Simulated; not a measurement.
# Sb2Te4Sn, PBE0: a self-consistent calculation at fixed positions

Program: an electronic-structure code (development build), plane waves with its own PAW datasets. The cell is strained, with displaced atoms. It was generated, and needn't be a real material.

## Input

Lengths are in Å, energies in eV and positions fractional. Keys for the starting density, mixing and convergence are left out.

```yaml
crystal:
  lattice:
    - [4.388143, 0.039239, -0.079314]
    - [-2.160089, 3.688487, -0.028599]
    - [-2.438536, 0.962233, 14.000462]
  atoms:
    - { symbol: Sb, position: [0.402033, 0.57289, 0.300111] }
    - { symbol: Sb, position: [0.545667, 0.432702, 0.707918] }
    - { symbol: Te, position: [0.168515, 0.876745, 0.43256] }
    - { symbol: Te, position: [0.841316, 0.117055, 0.559347] }
    - { symbol: Sn, position: [0.005838, 0.990144, 0.993867] }
    - { symbol: Te, position: [0.264388, 0.717655, 0.842327] }
    - { symbol: Te, position: [0.699903, 0.280024, 0.150542] }
kpoints:
  mp_grid: { grid: [3, 3, 1], shift: [0, 0, 0] }
magnetization:
  spin_polarized: false
scf:
  occupations: { method: fermi_dirac }
hamiltonian:
  pseudopotentials: { kind: paw }
  xc: pbe0
basis:
  ecutwfc: 420
```

## Result

The hybrid ran on the mesh above. Its free energy and density were then corrected to a 5×5×2 mesh, by adding the change that a PBE run showed between the two meshes.

- Free energy: -46937.0681 eV per cell, -6705.2954 eV per atom (its zero depends on the PAW datasets)
- Valence electrons: 108
- k-points at the start of the run: 5
- Spin: not polarised

Electrons near each atom are the smooth valence density's integral over a sphere (radii in Å: Sb 1.40, Te 1.40, Sn 1.40). The spheres may overlap, only waves up to 11 Å⁻¹ are summed, and the values aren't ionic charges.

| Atom | Electrons |
|---|---|
| Sb 1 | 12.84 |
| Sb 2 | 12.81 |
| Te 3 | 14.03 |
| Te 4 | 14.03 |
| Sn 5 | 11.94 |
| Te 6 | 14.04 |
| Te 7 | 14.00 |

Long-wave Fourier components of the smooth valence density, as its integral over the cell times exp(-iG·r), in electrons:

| h k l | d, Å | Re | Im |
|---|---|---|---|
| 0 0 1 | 13.970 | -5.77 | 0.38 |
| 0 0 2 | 6.985 | -0.23 | 2.54 |
| 0 0 3 | 4.657 | -5.08 | -2.39 |
| 1 0 -1 | 3.775 | -0.40 | 0.22 |
| 1 0 0 | 3.771 | -1.81 | -4.19 |
| 1 -1 -1 | 3.736 | -1.08 | -6.47 |
| 0 1 0 | 3.703 | 2.59 | 1.18 |
| 1 -1 0 | 3.680 | -2.69 | -0.48 |
| 0 1 1 | 3.627 | -5.91 | -0.61 |
| 1 -1 -2 | 3.542 | 3.89 | 0.66 |
| 0 1 -1 | 3.534 | 1.12 | 0.06 |
| 1 0 -2 | 3.530 | -4.22 | 0.39 |
| 1 0 1 | 3.519 | 3.41 | 1.66 |
| 0 0 4 | 3.492 | 0.48 | -0.90 |

This state isn't known to be the ground state.
